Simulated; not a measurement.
# MnNbF6, r2SCAN: a self-consistent calculation at fixed positions

Program: an electronic-structure code (development build), plane waves with its own PAW datasets. The cell is strained, with displaced atoms. It was generated, and needn't be a real material.

## Input

Lengths are in Å, energies in eV and positions fractional. Keys for the starting density, mixing and convergence are left out.

```yaml
crystal:
  lattice:
    - [5.085452, -0.091295, -0.043175]
    - [-2.62179, 4.657361, 0.162117]
    - [0.014228, -2.929841, 4.498191]
  atoms:
    - { symbol: Mn, position: [0.492459, 0.981124, 0.492907] }
    - { symbol: Nb, position: [0.010078, 0.993314, 0.012686] }
    - { symbol: F, position: [0.343788, 0.474903, 0.239609] }
    - { symbol: F, position: [0.766593, 0.116314, 0.247146] }
    - { symbol: F, position: [0.139614, 0.909718, 0.255664] }
    - { symbol: F, position: [0.66216, 0.530412, 0.760048] }
    - { symbol: F, position: [0.227875, 0.88213, 0.740839] }
    - { symbol: F, position: [0.855288, 0.102131, 0.758057] }
kpoints:
  mp_grid: { grid: [4, 5, 4], shift: [0.5, 0.0, 0.0] }
magnetization:
  spin_polarized: false
scf:
  occupations: { method: fermi_dirac }
  lower_state_search: "off"
hamiltonian:
  pseudopotentials: { kind: paw }
  xc: r2scan
basis:
  ecutwfc: 500
```

## Result

- Free energy: -13329.5331 eV per cell, -1666.1916 eV per atom (its zero depends on the PAW datasets)
- Energy extrapolated to zero smearing: -13329.4830 eV per cell
- Valence electrons: 70
- k-points at the start of the run: 40
- Spin: not polarised

Electrons near each atom are the smooth valence density's integral over a sphere (radii in Å: Mn 1.40, Nb 1.40, F 0.96). The spheres may overlap, only waves up to 11 Å⁻¹ are summed, and the values aren't ionic charges.

| Atom | Electrons |
|---|---|
| Mn 1 | 14.76 |
| Nb 2 | 12.54 |
| F 3 | 6.78 |
| F 4 | 6.81 |
| F 5 | 6.88 |
| F 6 | 6.78 |
| F 7 | 6.82 |
| F 8 | 6.79 |

Long-wave Fourier components of the smooth valence density, as the integral over the cell of the density times exp(-iG·r), in electrons:

| h k l | d, Å | Re | Im |
|---|---|---|---|
| 0 0 1 | 4.585 | -2.66 | -1.22 |
| 1 -1 0 | 4.347 | -1.17 | -0.03 |
| 0 1 -1 | 4.286 | -0.84 | -0.23 |
| 1 0 0 | 4.199 | -0.84 | -0.78 |
| 0 1 0 | 3.939 | 27.0 | 1.59 |
| 1 -1 1 | 3.701 | 26.6 | -1.38 |
| 1 0 -1 | 3.671 | 26.5 | 0.73 |
| 1 -1 -1 | 2.795 | 10.7 | -0.09 |
| 1 0 1 | 2.728 | 8.83 | 1.02 |
| 0 1 -2 | 2.677 | 9.28 | 1.44 |
| 1 -2 1 | 2.668 | 2.17 | -3.18 |
| 1 1 -1 | 2.588 | 2.30 | 1.99 |
| 2 -1 0 | 2.541 | 1.35 | -1.96 |
| 0 1 1 | 2.428 | -7.14 | -2.36 |

This state isn't known to be the ground state. Spin polarisation was switched off, and a magnetic state may lie much lower.
